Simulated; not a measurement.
# OsO2Cr, a composed functional: a self-consistent calculation at fixed positions

Program: an electronic-structure code (development build), plane waves with its own PAW datasets. The cell is a known structure type with other elements put in, at an estimated volume. It was generated, and needn't be a real material.

## Input

Lengths are in Å, energies in eV and positions fractional. Keys for the starting density, mixing and convergence are left out.

```yaml
crystal:
  lattice:
    - [3.030289, 0.0, 0.0]
    - [-1.515145, 2.624308, 0.0]
    - [0.0, -1.749535, 5.809057]
  atoms:
    - { symbol: Os, position: [0.0, 0.0, 0.0] }
    - { symbol: O, position: [0.10792, 0.21584, 0.32376] }
    - { symbol: O, position: [0.89208, 0.78416, 0.67624] }
    - { symbol: Cr, position: [0.5, 0.0, 0.5] }
kpoints:
  mp_grid: { grid: [5, 5, 2], shift: [0, 0, 0] }
magnetization:
  spin_polarized: false
scf:
  occupations: { method: fermi_dirac }
hamiltonian:
  pseudopotentials: { kind: paw }
  xc:
    exchange: pbe
    correlation: pbe
    exx: { coeff: 0.328, omega: 0.223 }
basis:
  ecutwfc: 420
```

## Result

The hybrid ran on the mesh above. Its free energy and density were then corrected to a 7×7×3 mesh, by adding the change that a PBE run showed between the two meshes.

- Free energy: -15892.7778 eV per cell, -3973.1944 eV per atom (its zero depends on the PAW datasets)
- Valence electrons: 42
- k-points at the start of the run: 18
- Spin: not polarised

Electrons near each atom are the smooth valence density's integral over a sphere (radii in Å: Os 1.40, O 0.95, Cr 1.40). The spheres may overlap, only waves up to 11 Å⁻¹ are summed, and the values aren't ionic charges.

| Atom | Electrons |
|---|---|
| Os 1 | 15.04 |
| O 2 | 5.87 |
| O 3 | 5.87 |
| Cr 4 | 13.84 |

Long-wave Fourier components of the smooth valence density, as its integral over the cell times exp(-iG·r), in electrons:

| h k l | d, Å | Re | Im |
|---|---|---|---|
| 0 0 1 | 5.809 | -3.69 | 0.00 |
| 0 0 2 | 2.905 | 12.8 | 0.00 |
| 1 0 0 | 2.595 | 5.40 | 0.00 |
| 1 -1 0 | 2.595 | 5.40 | 0.00 |
| 0 1 -1 | 2.595 | 5.45 | 0.00 |
| 1 0 -1 | 2.513 | 17.0 | 0.00 |
| 1 -1 1 | 2.513 | 17.0 | 0.00 |
| 0 1 0 | 2.513 | 17.0 | 0.00 |
| 1 -1 -1 | 2.248 | 7.32 | 0.00 |
| 0 1 -2 | 2.248 | 7.26 | 0.00 |
| 1 0 1 | 2.248 | 7.32 | 0.00 |
| 1 -1 2 | 2.096 | -7.67 | 0.00 |
| 1 0 -2 | 2.096 | -7.67 | 0.00 |
| 0 1 1 | 2.096 | -7.67 | 0.00 |

This state isn't known to be the ground state.
